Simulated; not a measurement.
# YNb6Sn6, PBE: a self-consistent calculation at fixed positions

Program: an electronic-structure code (development build), plane waves with its own PAW datasets. The cell is strained, with displaced atoms. It was generated, and needn't be a real material.

## Input

Lengths are in Å, energies in eV and positions fractional. Keys for the starting density, mixing and convergence are left out.

```yaml
crystal:
  lattice:
    - [2.851536, 5.007555, 0.014144]
    - [-2.869506, 5.01793, 0.005782]
    - [0.013818, 0.019009, 9.616242]
  atoms:
    - { symbol: "Y", position: [0.943542, 0.019487, 0.48299] }
    - { symbol: Nb, position: [0.484321, 0.496191, 0.266499] }
    - { symbol: Nb, position: [0.480625, 0.02834, 0.246249] }
    - { symbol: Nb, position: [0.985213, 0.493734, 0.248787] }
    - { symbol: Nb, position: [0.027043, 0.4862, 0.736525] }
    - { symbol: Nb, position: [0.508677, 0.995484, 0.761844] }
    - { symbol: Nb, position: [0.496276, 0.541996, 0.739315] }
    - { symbol: Sn, position: [0.991231, 0.992956, 0.182088] }
    - { symbol: Sn, position: [0.988583, 0.971493, 0.850715] }
    - { symbol: Sn, position: [0.644074, 0.714941, 0.988156] }
    - { symbol: Sn, position: [0.32511, 0.352352, 0.992325] }
    - { symbol: Sn, position: [0.678933, 0.644516, 0.498231] }
    - { symbol: Sn, position: [0.311203, 0.344376, 0.493983] }
kpoints:
  mp_grid: { grid: [4, 4, 2], shift: [0.5, 0.0, 0.0] }
magnetization:
  spin_polarized: false
scf:
  occupations: { method: fermi_dirac }
  lower_state_search: "off"
hamiltonian:
  pseudopotentials: { kind: paw }
  xc: pbe
basis:
  ecutwfc: 420
```

## Result

- Free energy: -67309.4792 eV per cell, -5177.6522 eV per atom (its zero depends on the PAW datasets)
- Energy extrapolated to zero smearing: -67309.3736 eV per cell
- Valence electrons: 173
- k-points at the start of the run: 16
- Spin: not polarised

Electrons near each atom are the smooth valence density's integral over a sphere (radii in Å: Y 1.40, Nb 1.40, Sn 1.40). The spheres may overlap, only waves up to 11 Å⁻¹ are summed, and the values aren't ionic charges.

| Atom | Electrons |
|---|---|
| Y 1 | 8.88 |
| Nb 2 | 11.44 |
| Nb 3 | 11.44 |
| Nb 4 | 11.43 |
| Nb 5 | 11.44 |
| Nb 6 | 11.53 |
| Nb 7 | 11.43 |
| Sn 8 | 12.45 |
| Sn 9 | 12.33 |
| Sn 10 | 12.44 |
| Sn 11 | 12.39 |
| Sn 12 | 12.55 |
| Sn 13 | 12.57 |

Long-wave Fourier components of the smooth valence density, as its integral over the cell times exp(-iG·r), in electrons:

| h k l | d, Å | Re | Im |
|---|---|---|---|
| 0 0 1 | 9.616 | 1.34 | -1.51 |
| 1 1 0 | 5.013 | -13.8 | 5.56 |
| 0 1 0 | 4.977 | -11.9 | 2.59 |
| 1 0 0 | 4.961 | -11.2 | 0.12 |
| 0 0 2 | 4.808 | -17.9 | 7.59 |
| 1 1 1 | 4.452 | 1.84 | -0.49 |
| 1 1 -1 | 4.438 | -0.35 | 5.03 |
| 0 1 -1 | 4.421 | 16.3 | 6.09 |
| 0 1 1 | 4.419 | 4.21 | 2.66 |
| 1 0 1 | 4.417 | 0.77 | -5.13 |
| 1 0 -1 | 4.401 | 1.00 | 0.15 |
| 1 1 2 | 3.477 | -8.10 | 3.63 |
| 1 1 -2 | 3.463 | -3.52 | -1.10 |
| 1 0 2 | 3.460 | -5.42 | 1.05 |

This state isn't known to be the ground state.
